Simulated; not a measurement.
# N4Te4U4, PBE: a self-consistent calculation at fixed positions

Program: an electronic-structure code (development build), plane waves with its own PAW datasets. The cell matches entry 9008333 of the Crystallography Open Database, at 1.021 times its volume per atom.

## Input

Lengths are in Å, energies in eV and positions fractional. Keys for the starting density, mixing and convergence are left out.

```yaml
crystal:
  lattice:
    - [3.95642263, 0.0, 0.0]
    - [0.0, 7.91284525, 0.0]
    - [0.0, 0.0, 7.67016318]
  atoms:
    - { symbol: "N", position: [0.0, 0.0, 0.0] }
    - { symbol: "N", position: [0.0, 0.5, 0.0] }
    - { symbol: "N", position: [0.5, 0.25, 0.0] }
    - { symbol: "N", position: [0.5, 0.75, 0.0] }
    - { symbol: Te, position: [0.5, 0.0, 0.624] }
    - { symbol: Te, position: [0.5, 0.5, 0.624] }
    - { symbol: Te, position: [0.0, 0.25, 0.376] }
    - { symbol: Te, position: [0.0, 0.75, 0.376] }
    - { symbol: U, position: [0.5, 0.0, 0.165] }
    - { symbol: U, position: [0.5, 0.5, 0.165] }
    - { symbol: U, position: [0.0, 0.25, 0.835] }
    - { symbol: U, position: [0.0, 0.75, 0.835] }
kpoints:
  mp_grid: { grid: [5, 3, 3], shift: [0.0, 0.5, 0.5] }
magnetization:
  spin_polarized: true
scf:
  occupations: { method: gaussian, width: 0.0422 }
hamiltonian:
  pseudopotentials: { kind: paw }
  xc: pbe
basis:
  ecutwfc: 420
```

## Result

- Free energy: -85831.4922 eV per cell, -7152.6244 eV per atom (its zero depends on the PAW datasets)
- Energy extrapolated to zero smearing: -85831.4824 eV per cell
- Valence electrons: 140
- k-points at the start of the run: 12
- Spin: collinear
- Total spin moment of the cell: about 4.0 μB

Electrons near each atom are the smooth valence density's integral over a sphere (radii in Å: N 1.02, Te 1.40, U 1.40). The spheres may overlap, only waves up to 11 Å⁻¹ are summed, and the values aren't ionic charges. The spin moments are the program's own, from other spheres that don't overlap.

| Atom | Electrons | Spin moment, μB |
|---|---|---|
| N 1 | 4.88 | -0.11 |
| N 2 | 4.88 | -0.11 |
| N 3 | 4.88 | -0.11 |
| N 4 | 4.88 | -0.11 |
| Te 5 | 14.16 | -0.10 |
| Te 6 | 14.16 | -0.10 |
| Te 7 | 14.16 | -0.10 |
| Te 8 | 14.16 | -0.10 |
| U 9 | 10.92 | 0.98 |
| U 10 | 10.92 | 0.98 |
| U 11 | 10.92 | 0.98 |
| U 12 | 10.92 | 0.98 |

Long-wave Fourier components of the smooth valence density, as the integral over the cell of the density times exp(-iG·r), in electrons:

| h k l | d, Å | Re | Im |
|---|---|---|---|
| 0 0 1 | 7.670 | 1.79 | 0.00 |
| 0 0 2 | 3.835 | 1.87 | 0.00 |
| 1 0 1 | 3.516 | 0.00 | -6.41 |
| 1 0 -1 | 3.516 | 0.00 | 6.41 |
| 0 2 1 | 3.516 | 0.00 | 6.41 |
| 0 2 -1 | 3.516 | 0.00 | -6.41 |
| 1 2 0 | 2.798 | -41.2 | 0.00 |
| 1 -2 0 | 2.798 | -41.2 | 0.00 |
| 1 0 2 | 2.754 | 0.00 | 51.1 |
| 1 0 -2 | 2.754 | 0.00 | -51.1 |
| 0 2 2 | 2.754 | 0.00 | -51.1 |
| 0 2 -2 | 2.754 | 0.00 | 51.1 |
| 1 2 1 | 2.628 | 27.1 | 0.00 |
| 1 2 -1 | 2.628 | 27.1 | 0.00 |

This state isn't known to be the ground state. An open f shell has many self-consistent states, and a run often ends in a higher one.
